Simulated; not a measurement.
# CB2TbOs2, PBE: a self-consistent calculation at fixed positions

Program: an electronic-structure code (development build), plane waves with its own PAW datasets. The cell is a slab in vacuum. It was generated, and needn't be a real material.

## Input

Lengths are in Å, energies in eV and positions fractional. Keys for the starting density, mixing and convergence are left out.

```yaml
crystal:
  lattice:
    - [3.718141, 0.0, 0.0]
    - [0.035131, -3.737746, 0.0]
    - [0.0, 0.0, 21.22327]
  atoms:
    - { symbol: C, position: [0.181986, 0.212329, 0.48029511] }
    - { symbol: B, position: [0.199126, 0.182644, 0.40050379] }
    - { symbol: B, position: [0.183276, 0.177068, 0.5492905] }
    - { symbol: Tb, position: [0.688423, 0.717653, 0.47747871], spin: 6.0 }
    - { symbol: Os, position: [0.701831, 0.196136, 0.59904157], spin: -2.0 }
    - { symbol: Os, position: [0.190395, 0.64755, 0.59949621], spin: 2.0 }
kpoints:
  mp_grid: { grid: [5, 5, 1], shift: [0.0, 0.0, 0.0] }
magnetization:
  spin_polarized: true
scf:
  occupations: { method: fermi_dirac, width: 0.0489 }
hamiltonian:
  pseudopotentials: { kind: paw }
  xc: pbe
efield:
  axis: 3
  dipole_correction: true
  amplitude: 0.054
basis:
  ecutwfc: 420
```

## Result

- Free energy: -33270.2881 eV per cell, -5545.0480 eV per atom (its zero depends on the PAW datasets)
- Energy extrapolated to zero smearing: -33270.2623 eV per cell
- Valence electrons: 61
- k-points at the start of the run: 13
- Spin: collinear
- Total spin moment of the cell: about 6.0 μB

Electrons near each atom are the smooth valence density's integral over a sphere (radii in Å: C 1.06, B 1.15, Tb 1.40, Os 1.40). The spheres may overlap, only waves up to 11 Å⁻¹ are summed, and the values aren't ionic charges. The spin moments are the program's own, from other spheres that don't overlap.

| Atom | Electrons | Spin moment, μB |
|---|---|---|
| C 1 | 4.04 | 0.01 |
| B 2 | 2.38 | 0.06 |
| B 3 | 3.85 | 0.00 |
| Tb 4 | 16.71 | 5.86 |
| Os 5 | 15.07 | -0.02 |
| Os 6 | 15.05 | -0.02 |

Long-wave Fourier components of the smooth valence density, as its integral over the cell times exp(-iG·r), in electrons:

| h k l | d, Å | Re | Im |
|---|---|---|---|
| 0 0 1 | 21.223 | -53.3 | 14.5 |
| 0 0 2 | 10.612 | 33.8 | -21.8 |
| 0 0 3 | 7.074 | -11.2 | 18.7 |
| 0 0 4 | 5.306 | -5.70 | -6.90 |
| 0 0 5 | 4.245 | 12.0 | -8.25 |
| 0 1 0 | 3.738 | -3.40 | 5.38 |
| 1 0 0 | 3.718 | -1.77 | 6.59 |
| 0 1 1 | 3.681 | 4.87 | -7.55 |
| 0 1 -1 | 3.681 | 1.08 | -4.29 |
| 1 0 1 | 3.662 | 2.77 | -5.93 |
| 1 0 -1 | 3.662 | 1.26 | -7.72 |
| 0 0 6 | 3.537 | -8.46 | 20.7 |
| 0 1 2 | 3.525 | -5.60 | 9.59 |
| 0 1 -2 | 3.525 | 1.79 | 4.84 |

This state isn't known to be the ground state. An open f shell has many self-consistent states, and a run often ends in a higher one.
